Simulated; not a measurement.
# Ti2Ag4Te6, a composed functional: a self-consistent calculation at fixed positions

Program: an electronic-structure code (development build), plane waves with its own PAW datasets. The cell is a known structure type with other elements put in, at an estimated volume. It was generated, and needn't be a real material.

## Input

Lengths are in Å, energies in eV and positions fractional. Keys for the starting density, mixing and convergence are left out.

```yaml
crystal:
  lattice:
    - [0.0, 4.060505, 0.0]
    - [10.116126, -2.030252, 0.0]
    - [0.739201, 0.0, -7.202227]
  atoms:
    - { symbol: Ti, position: [0.35328, 0.70656, 0.0604] }
    - { symbol: Ti, position: [0.64672, 0.29344, 0.9396] }
    - { symbol: Ag, position: [0.28715, 0.5743, 0.4291] }
    - { symbol: Ag, position: [0.71285, 0.4257, 0.5709] }
    - { symbol: Te, position: [0.24744, 0.49488, 0.79081] }
    - { symbol: Te, position: [0.75256, 0.50512, 0.20919] }
    - { symbol: Ag, position: [0.04457, 0.08914, 0.8456] }
    - { symbol: Ag, position: [0.95543, 0.91086, 0.1544] }
    - { symbol: Te, position: [0.41811, 0.83622, 0.36949] }
    - { symbol: Te, position: [0.58189, 0.16378, 0.63051] }
    - { symbol: Te, position: [0.08826, 0.17652, 0.17152] }
    - { symbol: Te, position: [0.91174, 0.82348, 0.82848] }
kpoints:
  mp_grid: { grid: [5, 2, 3], shift: [0.5, 0.5, 0.5] }
magnetization:
  spin_polarized: false
scf:
  occupations: { method: fermi_dirac }
  lower_state_search: "off"
hamiltonian:
  pseudopotentials: { kind: paw }
  xc: { exchange: { pbe: 0.16, rpw86: 0.84 }, correlation: lda }
basis:
  ecutwfc: 420
```

## Result

- Free energy: -78307.1679 eV per cell, -6525.5973 eV per atom (its zero depends on the PAW datasets)
- Energy extrapolated to zero smearing: -78307.1357 eV per cell
- Valence electrons: 196
- k-points at the start of the run: 15
- Spin: not polarised

Electrons near each atom are the smooth valence density's integral over a sphere (radii in Å: Ti 1.40, Ag 1.40, Te 1.40). The spheres may overlap, only waves up to 11 Å⁻¹ are summed, and the values aren't ionic charges.

| Atom | Electrons |
|---|---|
| Ti 1 | 10.79 |
| Ti 2 | 10.79 |
| Ag 3 | 18.39 |
| Ag 4 | 18.39 |
| Te 5 | 14.30 |
| Te 6 | 14.30 |
| Ag 7 | 18.39 |
| Ag 8 | 18.39 |
| Te 9 | 14.31 |
| Te 10 | 14.31 |
| Te 11 | 14.27 |
| Te 12 | 14.27 |

Long-wave Fourier components of the smooth valence density, as its integral over the cell times exp(-iG·r), in electrons:

| h k l | d, Å | Re | Im |
|---|---|---|---|
| 0 1 0 | 10.063 | -8.89 | 0.00 |
| 0 0 1 | 7.202 | 9.43 | 0.00 |
| 0 1 1 | 6.162 | 53.0 | 0.00 |
| 0 1 -1 | 5.593 | 2.43 | 0.00 |
| 0 2 0 | 5.032 | 14.7 | 0.00 |
| 0 2 1 | 4.338 | -10.7 | 0.00 |
| 1 0 0 | 3.980 | 11.0 | 0.00 |
| 1 -1 0 | 3.980 | 11.0 | 0.00 |
| 0 2 -1 | 3.940 | -21.6 | 0.00 |
| 0 0 2 | 3.601 | -12.9 | 0.00 |
| 1 -1 -1 | 3.514 | 26.1 | 0.00 |
| 1 0 1 | 3.514 | 26.1 | 0.00 |
| 0 1 2 | 3.506 | -33.7 | 0.00 |
| 1 1 0 | 3.474 | 48.0 | 0.00 |

This state isn't known to be the ground state.
